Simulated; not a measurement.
# Sc2Ga4, r2SCAN: a self-consistent calculation at fixed positions

Program: an electronic-structure code (development build), plane waves with its own PAW datasets. The cell is a known structure type with other elements put in, at an estimated volume. It was generated, and needn't be a real material.

## Input

Lengths are in Å, energies in eV and positions fractional. Keys for the starting density, mixing and convergence are left out.

```yaml
crystal:
  lattice:
    - [2.208018, 3.824397, 0.0]
    - [-2.208018, 3.824397, 0.0]
    - [0.0, 0.0, 7.137638]
  atoms:
    - { symbol: Sc, position: [0.0, 0.0, 0.25] }
    - { symbol: Sc, position: [0.0, 0.0, 0.75] }
    - { symbol: Ga, position: [0.3333, 0.3334, 0.04106] }
    - { symbol: Ga, position: [0.6666, 0.6667, 0.54106] }
    - { symbol: Ga, position: [0.3333, 0.3334, 0.45894] }
    - { symbol: Ga, position: [0.6667, 0.6667, 0.95894] }
kpoints:
  mp_grid: { grid: [5, 5, 3], shift: [0.0, 0.0, 0.0] }
magnetization:
  spin_polarized: false
scf:
  occupations: { method: fermi_dirac }
  lower_state_search: "off"
hamiltonian:
  pseudopotentials: { kind: paw }
  xc: r2scan
basis:
  ecutwfc: 500
```

## Result

- Free energy: -19445.4107 eV per cell, -3240.9018 eV per atom (its zero depends on the PAW datasets)
- Energy extrapolated to zero smearing: -19445.3358 eV per cell
- Valence electrons: 74
- k-points at the start of the run: 24
- Spin: not polarised

Electrons near each atom are the smooth valence density's integral over a sphere (radii in Å: Sc 1.40, Ga 1.40). The spheres may overlap, only waves up to 11 Å⁻¹ are summed, and the values aren't ionic charges.

| Atom | Electrons |
|---|---|
| Sc 1 | 9.37 |
| Sc 2 | 9.37 |
| Ga 3 | 12.12 |
| Ga 4 | 12.12 |
| Ga 5 | 12.12 |
| Ga 6 | 12.12 |

Long-wave Fourier components of the smooth valence density, as the integral over the cell of the density times exp(-iG·r), in electrons:

| h k l | d, Å | Re | Im |
|---|---|---|---|
| 0 1 0 | 3.824 | -5.46 | 0.01 |
| 1 1 0 | 3.824 | -5.46 | 0.00 |
| 1 0 0 | 3.824 | -5.46 | 0.00 |
| 0 0 2 | 3.569 | 20.2 | 0.00 |
| 0 1 1 | 3.371 | -8.55 | 0.00 |
| 0 1 -1 | 3.371 | 8.55 | 0.00 |
| 1 1 1 | 3.371 | 8.55 | 0.00 |
| 1 1 -1 | 3.371 | -8.56 | 0.00 |
| 1 0 1 | 3.371 | -8.55 | 0.00 |
| 1 0 -1 | 3.371 | 8.56 | 0.00 |
| 0 1 2 | 2.609 | -25.5 | 0.00 |
| 0 1 -2 | 2.609 | -25.5 | 0.00 |
| 1 1 2 | 2.609 | -25.5 | 0.00 |
| 1 1 -2 | 2.609 | -25.5 | 0.00 |

This state isn't known to be the ground state.
